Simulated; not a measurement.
# Sb2Te3, PBE: a self-consistent calculation at fixed positions

Program: an electronic-structure code (development build), plane waves with its own PAW datasets. The cell is strained, with displaced atoms. It was generated, and needn't be a real material.

## Input

Lengths are in Å, energies in eV and positions fractional. Keys for the starting density, mixing and convergence are left out.

```yaml
crystal:
  lattice:
    - [2.086395, 3.657274, -0.010605]
    - [-2.112686, 3.672453, 0.014714]
    - [-0.051522, -2.437594, 10.03991]
  atoms:
    - { symbol: Sb, position: [0.390454, 0.39783, 0.186453] }
    - { symbol: Sb, position: [0.584828, 0.596902, 0.801821] }
    - { symbol: Te, position: [0.773115, 0.80583, 0.359718] }
    - { symbol: Te, position: [0.198165, 0.203138, 0.63578] }
    - { symbol: Te, position: [0.016047, 0.960437, 0.986033] }
kpoints:
  mp_grid: { grid: [5, 5, 2], shift: [0.5, 0.5, 0.0] }
magnetization:
  spin_polarized: false
scf:
  occupations: { method: fermi_dirac, width: 0.1009 }
  lower_state_search: "off"
hamiltonian:
  pseudopotentials: { kind: paw }
  xc: pbe
basis:
  ecutwfc: 420
```

## Result

- Free energy: -33909.2104 eV per cell, -6781.8421 eV per atom (its zero depends on the PAW datasets)
- Energy extrapolated to zero smearing: -33909.2050 eV per cell
- Valence electrons: 78
- k-points at the start of the run: 26
- Spin: not polarised

Electrons near each atom are the smooth valence density's integral over a sphere (radii in Å: Sb 1.40, Te 1.40). The spheres may overlap, only waves up to 11 Å⁻¹ are summed, and the values aren't ionic charges.

| Atom | Electrons |
|---|---|
| Sb 1 | 12.94 |
| Sb 2 | 12.99 |
| Te 3 | 14.03 |
| Te 4 | 14.07 |
| Te 5 | 14.13 |

Long-wave Fourier components of the smooth valence density, as the integral over the cell of the density times exp(-iG·r), in electrons:

| h k l | d, Å | Re | Im |
|---|---|---|---|
| 0 0 1 | 10.041 | 5.50 | 1.42 |
| 0 0 2 | 5.020 | -9.34 | 0.81 |
| 1 1 -1 | 3.638 | -1.51 | -0.08 |
| 0 1 0 | 3.633 | 0.98 | 2.19 |
| 1 0 0 | 3.602 | -0.70 | -1.91 |
| 1 1 0 | 3.562 | -1.01 | 1.06 |
| 0 1 -1 | 3.543 | -4.10 | 2.45 |
| 1 0 -1 | 3.539 | -3.62 | -3.24 |
| 0 0 3 | 3.347 | 10.6 | 1.55 |
| 0 1 1 | 3.302 | 4.29 | 2.35 |
| 1 1 -2 | 3.294 | 6.99 | -0.18 |
| 1 0 1 | 3.259 | 6.40 | -0.66 |
| 1 1 1 | 3.132 | 46.0 | 6.07 |
| 1 0 -2 | 3.124 | 45.3 | -1.49 |

This state isn't known to be the ground state.
